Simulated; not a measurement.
# Hf3Sb3, BLYP: a self-consistent calculation at fixed positions

Program: an electronic-structure code (development build), plane waves with its own PAW datasets. The cell is a known structure type with other elements put in, then strained and with its atoms displaced. It was generated, and needn't be a real material.

## Input

Lengths are in Å, energies in eV and positions fractional. Keys for the starting density, mixing and convergence are left out.

```yaml
crystal:
  lattice:
    - [5.781928, -0.098483, 0.156797]
    - [-0.060576, 3.414165, 0.029618]
    - [-1.940053, 0.106708, 8.321758]
  atoms:
    - { symbol: Hf, position: [0.260216, 0.43164, 0.378812] }
    - { symbol: Hf, position: [0.807023, 0.520313, 0.663262] }
    - { symbol: Sb, position: [0.256775, 0.001991, 0.628878] }
    - { symbol: Sb, position: [0.765219, 0.044612, 0.354411] }
    - { symbol: Hf, position: [0.524968, 0.545297, 0.953543] }
    - { symbol: Sb, position: [0.969792, 0.159289, 0.998883] }
kpoints:
  mp_grid: { grid: [3, 5, 2], shift: [0.0, 0.5, 0.5] }
magnetization:
  spin_polarized: false
scf:
  occupations: { method: fermi_dirac, width: 0.0135 }
  lower_state_search: "off"
hamiltonian:
  pseudopotentials: { kind: paw }
  xc: blyp
basis:
  ecutwfc: 420
```

## Result

- Free energy: -66737.2157 eV per cell, -11122.8693 eV per atom (its zero depends on the PAW datasets)
- Energy extrapolated to zero smearing: -66737.2137 eV per cell
- Valence electrons: 123
- k-points at the start of the run: 15
- Spin: not polarised

Electrons near each atom are the smooth valence density's integral over a sphere (radii in Å: Hf 1.40, Sb 1.40). The spheres may overlap, only waves up to 11 Å⁻¹ are summed, and the values aren't ionic charges.

| Atom | Electrons |
|---|---|
| Hf 1 | 23.95 |
| Hf 2 | 23.84 |
| Sb 3 | 13.35 |
| Sb 4 | 13.12 |
| Hf 5 | 23.76 |
| Sb 6 | 13.13 |

Long-wave Fourier components of the smooth valence density, as its integral over the cell times exp(-iG·r), in electrons:

| h k l | d, Å | Re | Im |
|---|---|---|---|
| 0 0 1 | 8.370 | -11.1 | 10.3 |
| 1 0 0 | 5.665 | -2.86 | 4.54 |
| 1 0 -1 | 5.199 | 3.28 | 11.9 |
| 1 0 1 | 4.308 | -26.7 | 11.3 |
| 0 0 2 | 4.185 | 16.5 | 13.5 |
| 1 0 -2 | 3.743 | -23.0 | 9.39 |
| 0 1 0 | 3.412 | -28.9 | -11.5 |
| 0 1 1 | 3.180 | -12.8 | -6.51 |
| 0 1 -1 | 3.140 | 8.20 | 12.1 |
| 1 0 2 | 3.084 | 4.09 | -21.4 |
| 1 -1 0 | 2.963 | 22.6 | 8.52 |
| 1 -1 -1 | 2.905 | -20.3 | 11.5 |
| 1 1 0 | 2.885 | 9.94 | -13.3 |
| 2 0 -1 | 2.862 | 58.6 | -16.4 |

This state isn't known to be the ground state.
